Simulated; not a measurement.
# N2C4H4, PBE: a self-consistent calculation at fixed positions

Program: an electronic-structure code (development build), plane waves with its own PAW datasets. The system is an isolated atom, molecule or cluster in a periodic box.

## Input

Lengths are in Å, energies in eV and positions fractional. Keys for the starting density, mixing and convergence are left out.

```yaml
crystal:
  lattice:
    - [9.574571, 0.0, 0.0]
    - [0.0, 11.024808, 0.0]
    - [0.0, 0.0, 11.658581]
  atoms:
    - { symbol: "N", position: [0.558494744, 0.449571969, 0.37357894] }
    - { symbol: "N", position: [0.603422225, 0.383051917, 0.461485667] }
    - { symbol: C, position: [0.567055181, 0.401940405, 0.566180359] }
    - { symbol: C, position: [0.492273421, 0.501569763, 0.592773418] }
    - { symbol: C, position: [0.44717279, 0.575379746, 0.501502334] }
    - { symbol: C, position: [0.491590914, 0.554206266, 0.391193385] }
    - { symbol: H, position: [0.60899668, 0.339569555, 0.637451199] }
    - { symbol: H, position: [0.464009314, 0.527131794, 0.678889817] }
    - { symbol: H, position: [0.39100332, 0.660430445, 0.519770952] }
    - { symbol: H, position: [0.458879511, 0.609741878, 0.321110183] }
kpoints:
  mp_grid: { grid: [1, 1, 1], shift: [0.0, 0.0, 0.0] }
magnetization:
  spin_polarized: false
scf:
  occupations: { method: fermi_dirac }
  lower_state_search: "off"
hamiltonian:
  pseudopotentials: { kind: paw }
  xc: pbe
basis:
  ecutwfc: 420
```

## Result

- Free energy: -1833.2230 eV per cell, -183.3223 eV per atom (its zero depends on the PAW datasets)
- Energy extrapolated to zero smearing: -1833.2230 eV per cell
- Valence electrons: 30
- k-points at the start of the run: 1
- Spin: not polarised

Electrons near each atom are the smooth valence density's integral over a sphere (radii in Å: N 1.02, C 1.06, H 0.66). The spheres may overlap, only waves up to 11 Å⁻¹ are summed, and the values aren't ionic charges.

| Atom | Electrons |
|---|---|
| N 1 | 5.49 |
| N 2 | 5.59 |
| C 3 | 5.01 |
| C 4 | 4.77 |
| C 5 | 4.69 |
| C 6 | 4.91 |
| H 7 | 0.80 |
| H 8 | 0.89 |
| H 9 | 0.86 |
| H 10 | 0.90 |

Long-wave Fourier components of the smooth valence density, as its integral over the cell times exp(-iG·r), in electrons:

| h k l | d, Å | Re | Im |
|---|---|---|---|
| 0 0 1 | 11.659 | -24.1 | -2.70 |
| 0 1 0 | 11.025 | -24.9 | -3.35 |
| 1 0 0 | 9.575 | -26.1 | 4.29 |
| 0 1 1 | 8.010 | 20.3 | 5.35 |
| 0 1 -1 | 8.010 | 19.3 | 0.45 |
| 1 0 1 | 7.399 | 21.9 | -1.11 |
| 1 0 -1 | 7.399 | 19.9 | -5.89 |
| 1 1 0 | 7.229 | 26.9 | -0.83 |
| 1 -1 0 | 7.229 | 16.8 | -5.51 |
| 1 1 1 | 6.144 | -23.3 | -1.89 |
| 1 1 -1 | 6.144 | -20.2 | 2.94 |
| 1 -1 1 | 6.144 | -13.5 | 2.75 |
| 1 -1 -1 | 6.144 | -12.5 | 6.48 |
| 0 0 2 | 5.829 | 11.3 | 3.15 |

This state isn't known to be the ground state.
